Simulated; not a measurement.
# P2V4N6, r2SCAN: a self-consistent calculation at fixed positions

Program: an electronic-structure code (development build), plane waves with its own PAW datasets. The cell is a known structure type with other elements put in, then strained and with its atoms displaced. It was generated, and needn't be a real material.

## Input

Lengths are in Å, energies in eV and positions fractional. Keys for the starting density, mixing and convergence are left out.

```yaml
crystal:
  lattice:
    - [4.767136, 2.75776, -0.066676]
    - [4.759323, -2.74423, -0.055106]
    - [0.059188, 0.009738, -4.595018]
  atoms:
    - { symbol: P, position: [0.380019, 0.637269, 0.981477] }
    - { symbol: P, position: [0.643466, 0.371358, 0.494075] }
    - { symbol: V, position: [0.973358, 0.3478, 0.086773] }
    - { symbol: V, position: [0.014963, 0.665333, 0.556653] }
    - { symbol: V, position: [0.660609, 0.011669, 0.08483] }
    - { symbol: V, position: [0.337168, 0.983242, 0.563772] }
    - { symbol: "N", position: [0.309299, 0.693179, 0.607864] }
    - { symbol: "N", position: [0.672071, 0.326537, 0.109455] }
    - { symbol: "N", position: [0.897488, 0.4052, 0.589734] }
    - { symbol: "N", position: [0.106189, 0.598598, 0.078051] }
    - { symbol: "N", position: [0.595061, 0.09068, 0.596785] }
    - { symbol: "N", position: [0.390872, 0.913682, 0.108681] }
kpoints:
  mp_grid: { grid: [4, 4, 4], shift: [0.0, 0.0, 0.5] }
magnetization:
  spin_polarized: false
scf:
  occupations: { method: fermi_dirac }
  lower_state_search: "off"
hamiltonian:
  pseudopotentials: { kind: paw }
  xc: r2scan
basis:
  ecutwfc: 500
```

## Result

- Free energy: -15494.0485 eV per cell, -1291.1707 eV per atom (its zero depends on the PAW datasets)
- Energy extrapolated to zero smearing: -15493.9062 eV per cell
- Valence electrons: 92
- k-points at the start of the run: 32
- Spin: not polarised

Electrons near each atom are the smooth valence density's integral over a sphere (radii in Å: P 1.39, V 1.40, N 1.02). The spheres may overlap, only waves up to 11 Å⁻¹ are summed, and the values aren't ionic charges.

| Atom | Electrons |
|---|---|
| P 1 | 7.06 |
| P 2 | 6.92 |
| V 3 | 13.24 |
| V 4 | 13.21 |
| V 5 | 13.15 |
| V 6 | 13.50 |
| N 7 | 5.62 |
| N 8 | 5.59 |
| N 9 | 5.28 |
| N 10 | 5.17 |
| N 11 | 5.13 |
| N 12 | 5.22 |

Long-wave Fourier components of the smooth valence density, as its integral over the cell times exp(-iG·r), in electrons:

| h k l | d, Å | Re | Im |
|---|---|---|---|
| 1 0 0 | 4.770 | 2.04 | 0.42 |
| 1 1 0 | 4.762 | -9.56 | -0.86 |
| 0 1 0 | 4.758 | 2.24 | 1.15 |
| 0 0 1 | 4.594 | -1.58 | -2.85 |
| 1 1 1 | 3.349 | 0.08 | 1.70 |
| 1 0 1 | 3.336 | 6.63 | 10.0 |
| 0 1 1 | 3.320 | -8.23 | -10.7 |
| 0 1 -1 | 3.290 | 6.04 | -10.2 |
| 1 0 -1 | 3.282 | -8.07 | 11.0 |
| 1 1 -1 | 3.265 | 0.79 | -0.85 |
| 2 1 0 | 2.753 | -16.9 | -0.45 |
| 1 -1 0 | 2.751 | -36.6 | -1.60 |
| 1 2 0 | 2.747 | -18.9 | 0.61 |
| 2 1 1 | 2.387 | -1.45 | -10.0 |

This state isn't known to be the ground state.
